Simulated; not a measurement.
# Cs3Cl9Mn3, PBE: a self-consistent calculation at fixed positions

Program: an electronic-structure code (development build), plane waves with its own PAW datasets. The cell is strained, with displaced atoms. It was generated, and needn't be a real material.

## Input

Lengths are in Å, energies in eV and positions fractional. Keys for the starting density, mixing and convergence are left out.

```yaml
crystal:
  lattice:
    - [3.585264, 6.412026, 0.030166]
    - [-3.455283, 6.336981, 0.012316]
    - [-0.021031, -4.219033, 8.941461]
  atoms:
    - { symbol: Cs, position: [0.234164, 0.209375, 0.659185] }
    - { symbol: Cs, position: [0.783508, 0.77907, 0.341933] }
    - { symbol: Cl, position: [0.703118, 0.245861, 0.678525] }
    - { symbol: Cl, position: [0.7128, 0.706128, 0.66618] }
    - { symbol: Cl, position: [0.234727, 0.722919, 0.661536] }
    - { symbol: Cl, position: [0.291607, 0.751998, 0.324549] }
    - { symbol: Cl, position: [0.754001, 0.287314, 0.319834] }
    - { symbol: Cl, position: [0.291754, 0.2771, 0.323986] }
    - { symbol: Cs, position: [0.998885, 0.991461, 0.99331] }
    - { symbol: Mn, position: [0.39859, 0.398881, 0.159308] }
    - { symbol: Mn, position: [0.621625, 0.613491, 0.846836] }
    - { symbol: Mn, position: [0.509087, 0.503637, 0.511335] }
    - { symbol: Cl, position: [0.495834, 0.519209, 0.010213] }
    - { symbol: Cl, position: [0.990069, 0.510877, 0.997021] }
    - { symbol: Cl, position: [0.479865, 0.015156, 0.995755] }
kpoints:
  mp_grid: { grid: [3, 3, 2], shift: [0.0, 0.5, 0.0] }
magnetization:
  spin_polarized: false
scf:
  occupations: { method: fermi_dirac }
  lower_state_search: "off"
hamiltonian:
  pseudopotentials: { kind: paw }
  xc: pbe
basis:
  ecutwfc: 420
```

## Result

- Free energy: -38439.3004 eV per cell, -2562.6200 eV per atom (its zero depends on the PAW datasets)
- Energy extrapolated to zero smearing: -38438.9682 eV per cell
- Valence electrons: 135
- k-points at the start of the run: 10
- Spin: not polarised

Electrons near each atom are the smooth valence density's integral over a sphere (radii in Å: Cs 1.40, Cl 1.28, Mn 1.40). The spheres may overlap, only waves up to 11 Å⁻¹ are summed, and the values aren't ionic charges.

| Atom | Electrons |
|---|---|
| Cs 1 | 6.69 |
| Cs 2 | 6.69 |
| Cl 3 | 6.22 |
| Cl 4 | 6.23 |
| Cl 5 | 6.21 |
| Cl 6 | 6.23 |
| Cl 7 | 6.22 |
| Cl 8 | 6.18 |
| Cs 9 | 6.69 |
| Mn 10 | 14.24 |
| Mn 11 | 14.14 |
| Mn 12 | 14.22 |
| Cl 13 | 6.23 |
| Cl 14 | 6.22 |
| Cl 15 | 6.22 |

Long-wave Fourier components of the smooth valence density, as its integral over the cell times exp(-iG·r), in electrons:

| h k l | d, Å | Re | Im |
|---|---|---|---|
| 0 0 1 | 8.955 | 2.34 | 0.41 |
| 1 1 -1 | 6.192 | -33.6 | 1.76 |
| 1 0 0 | 6.067 | -36.7 | 1.44 |
| 0 1 0 | 5.955 | -35.6 | 2.05 |
| 1 1 0 | 5.773 | 19.0 | -1.78 |
| 1 0 -1 | 5.626 | 17.3 | -0.36 |
| 0 1 -1 | 5.563 | 15.8 | -0.59 |
| 1 1 -2 | 4.608 | -11.3 | 3.03 |
| 1 0 1 | 4.580 | -9.88 | 0.69 |
| 0 1 1 | 4.517 | -10.1 | 0.91 |
| 0 0 2 | 4.478 | 1.65 | -1.98 |
| 1 1 1 | 4.122 | 12.5 | -1.63 |
| 1 0 -2 | 4.050 | 12.7 | -3.62 |
| 0 1 -2 | 4.037 | 10.5 | -0.18 |

This state isn't known to be the ground state.
